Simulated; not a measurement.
# ZrGa4Bi2Cl, r2SCAN: a self-consistent calculation at fixed positions

Program: an electronic-structure code (development build), plane waves with its own PAW datasets. The cell is a known structure type with other elements put in, at an estimated volume. It was generated, and needn't be a real material.

## Input

Lengths are in Å, energies in eV and positions fractional. Keys for the starting density, mixing and convergence are left out.

```yaml
crystal:
  lattice:
    - [4.074779, 0.0, 0.0]
    - [0.0, 4.074779, 0.0]
    - [0.0, 0.0, 9.416554]
  atoms:
    - { symbol: Zr, position: [0.0, 0.0, 0.0] }
    - { symbol: Ga, position: [0.5, 0.0, 0.848] }
    - { symbol: Ga, position: [0.0, 0.5, 0.848] }
    - { symbol: Ga, position: [0.5, 0.0, 0.152] }
    - { symbol: Ga, position: [0.0, 0.5, 0.152] }
    - { symbol: Bi, position: [0.5, 0.5, 0.7196] }
    - { symbol: Bi, position: [0.5, 0.5, 0.2804] }
    - { symbol: Cl, position: [0.0, 0.0, 0.5] }
kpoints:
  mp_grid: { grid: [5, 5, 2], shift: [0.5, 0.5, 0.5] }
magnetization:
  spin_polarized: false
scf:
  occupations: { method: gaussian, width: 0.046 }
  lower_state_search: "off"
hamiltonian:
  pseudopotentials: { kind: paw }
  xc: r2scan
basis:
  ecutwfc: 500
```

## Result

- Free energy: -45252.1423 eV per cell, -5656.5178 eV per atom (its zero depends on the PAW datasets)
- Energy extrapolated to zero smearing: -45252.1352 eV per cell
- Valence electrons: 101
- k-points at the start of the run: 6
- Spin: not polarised

Electrons near each atom are the smooth valence density's integral over a sphere (radii in Å: Zr 1.40, Ga 1.40, Bi 1.40, Cl 1.28). The spheres may overlap, only waves up to 11 Å⁻¹ are summed, and the values aren't ionic charges.

| Atom | Electrons |
|---|---|
| Zr 1 | 10.86 |
| Ga 2 | 12.80 |
| Ga 3 | 12.80 |
| Ga 4 | 12.80 |
| Ga 5 | 12.80 |
| Bi 6 | 13.26 |
| Bi 7 | 13.26 |
| Cl 8 | 6.16 |

Long-wave Fourier components of the smooth valence density, as its integral over the cell times exp(-iG·r), in electrons:

| h k l | d, Å | Re | Im |
|---|---|---|---|
| 0 0 1 | 9.417 | 27.8 | 0.00 |
| 0 0 2 | 4.708 | -21.0 | 0.00 |
| 0 1 0 | 4.075 | -7.41 | 0.00 |
| 1 0 0 | 4.075 | -7.41 | 0.00 |
| 0 1 1 | 3.740 | 6.60 | 0.00 |
| 0 1 -1 | 3.740 | 6.60 | 0.00 |
| 1 0 1 | 3.740 | 6.60 | 0.00 |
| 1 0 -1 | 3.740 | 6.60 | 0.00 |
| 0 0 3 | 3.139 | -24.6 | 0.00 |
| 0 1 2 | 3.081 | 24.9 | 0.00 |
| 0 1 -2 | 3.081 | 24.9 | 0.00 |
| 1 0 2 | 3.081 | 24.9 | 0.00 |
| 1 0 -2 | 3.081 | 24.9 | 0.00 |
| 1 1 0 | 2.881 | -11.5 | 0.00 |

This state isn't known to be the ground state.
